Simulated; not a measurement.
# O8Pr2Cl2Bi4, PBE: a self-consistent calculation at fixed positions

Program: an electronic-structure code (development build), plane waves with its own PAW datasets. The cell is a slab in vacuum. It was generated, and needn't be a real material.

## Input

Lengths are in Å, energies in eV and positions fractional. Keys for the starting density, mixing and convergence are left out.

```yaml
crystal:
  lattice:
    - [3.963824, 0.0, 0.0]
    - [0.067519, -9.148439, 0.0]
    - [0.0, 0.0, 22.60024]
  atoms:
    - { symbol: O, position: [0.475482, 0.84463, 0.040236] }
    - { symbol: O, position: [0.449311, 0.834478, 0.223638] }
    - { symbol: O, position: [0.986236, 0.826653, 0.132997] }
    - { symbol: O, position: [0.050098, 0.853589, 0.309471] }
    - { symbol: O, position: [0.522703, 0.148793, 0.038557] }
    - { symbol: O, position: [0.498503, 0.171269, 0.217521] }
    - { symbol: O, position: [0.973722, 0.159359, 0.129831] }
    - { symbol: O, position: [0.976155, 0.166836, 0.306707] }
    - { symbol: Pr, position: [0.992018, 0.008339, 0.047592], spin: 2.0 }
    - { symbol: Pr, position: [0.965598, 0.01441, 0.226979], spin: 2.0 }
    - { symbol: Cl, position: [0.997456, 0.504515, 0.036349] }
    - { symbol: Cl, position: [0.990025, 0.495573, 0.221485] }
    - { symbol: Bi, position: [0.470334, 0.70703, 0.133399] }
    - { symbol: Bi, position: [0.493342, 0.718329, 0.303695] }
    - { symbol: Bi, position: [0.471515, 0.295386, 0.131978] }
    - { symbol: Bi, position: [0.493392, 0.301658, 0.307439] }
kpoints:
  mp_grid: { grid: [5, 2, 1], shift: [0.0, 0.5, 0.0] }
magnetization:
  spin_polarized: true
scf:
  occupations: { method: fermi_dirac }
hamiltonian:
  pseudopotentials: { kind: paw }
  xc: pbe
basis:
  ecutwfc: 420
```

## Result

- Free energy: -70159.7445 eV per cell, -4384.9840 eV per atom (its zero depends on the PAW datasets)
- Energy extrapolated to zero smearing: -70159.5348 eV per cell
- Valence electrons: 148
- k-points at the start of the run: 5
- Spin: collinear
- Total spin moment of the cell: about 3.2 μB

Electrons near each atom are the smooth valence density's integral over a sphere (radii in Å: O 0.95, Pr 1.40, Cl 1.28, Bi 1.40). The spheres may overlap, only waves up to 11 Å⁻¹ are summed, and the values aren't ionic charges. The spin moments are the program's own, from other spheres that don't overlap.

| Atom | Electrons | Spin moment, μB |
|---|---|---|
| O 1 | 5.48 | -0.14 |
| O 2 | 5.65 | -0.01 |
| O 3 | 5.62 | -0.02 |
| O 4 | 5.57 | -0.01 |
| O 5 | 5.53 | -0.11 |
| O 6 | 5.64 | -0.01 |
| O 7 | 5.63 | -0.02 |
| O 8 | 5.57 | -0.01 |
| Pr 9 | 10.36 | 1.43 |
| Pr 10 | 10.40 | 1.73 |
| Cl 11 | 6.08 | -0.01 |
| Cl 12 | 6.16 | 0.01 |
| Bi 13 | 12.59 | 0.00 |
| Bi 14 | 12.75 | 0.00 |
| Bi 15 | 12.55 | 0.00 |
| Bi 16 | 12.60 | 0.01 |

Long-wave Fourier components of the smooth valence density, as the integral over the cell of the density times exp(-iG·r), in electrons:

| h k l | d, Å | Re | Im |
|---|---|---|---|
| 0 0 1 | 22.600 | 49.5 | -109 |
| 0 0 2 | 11.300 | -36.4 | -39.3 |
| 0 1 0 | 9.148 | 20.3 | -1.21 |
| 0 1 1 | 8.480 | 10.6 | -12.8 |
| 0 1 -1 | 8.480 | 12.2 | 12.1 |
| 0 0 3 | 7.533 | 9.49 | 0.41 |
| 0 1 2 | 7.110 | -0.39 | -7.98 |
| 0 1 -2 | 7.110 | 0.00 | 8.20 |
| 0 1 3 | 5.816 | 3.10 | 0.09 |
| 0 1 -3 | 5.816 | 3.37 | -0.33 |
| 0 0 4 | 5.650 | 5.17 | -35.0 |
| 0 1 4 | 4.807 | 10.8 | -5.02 |
| 0 1 -4 | 4.807 | 10.6 | 4.98 |
| 0 2 0 | 4.574 | -28.2 | 0.29 |

This state isn't known to be the ground state. An open f shell has many self-consistent states, and a run often ends in a higher one.
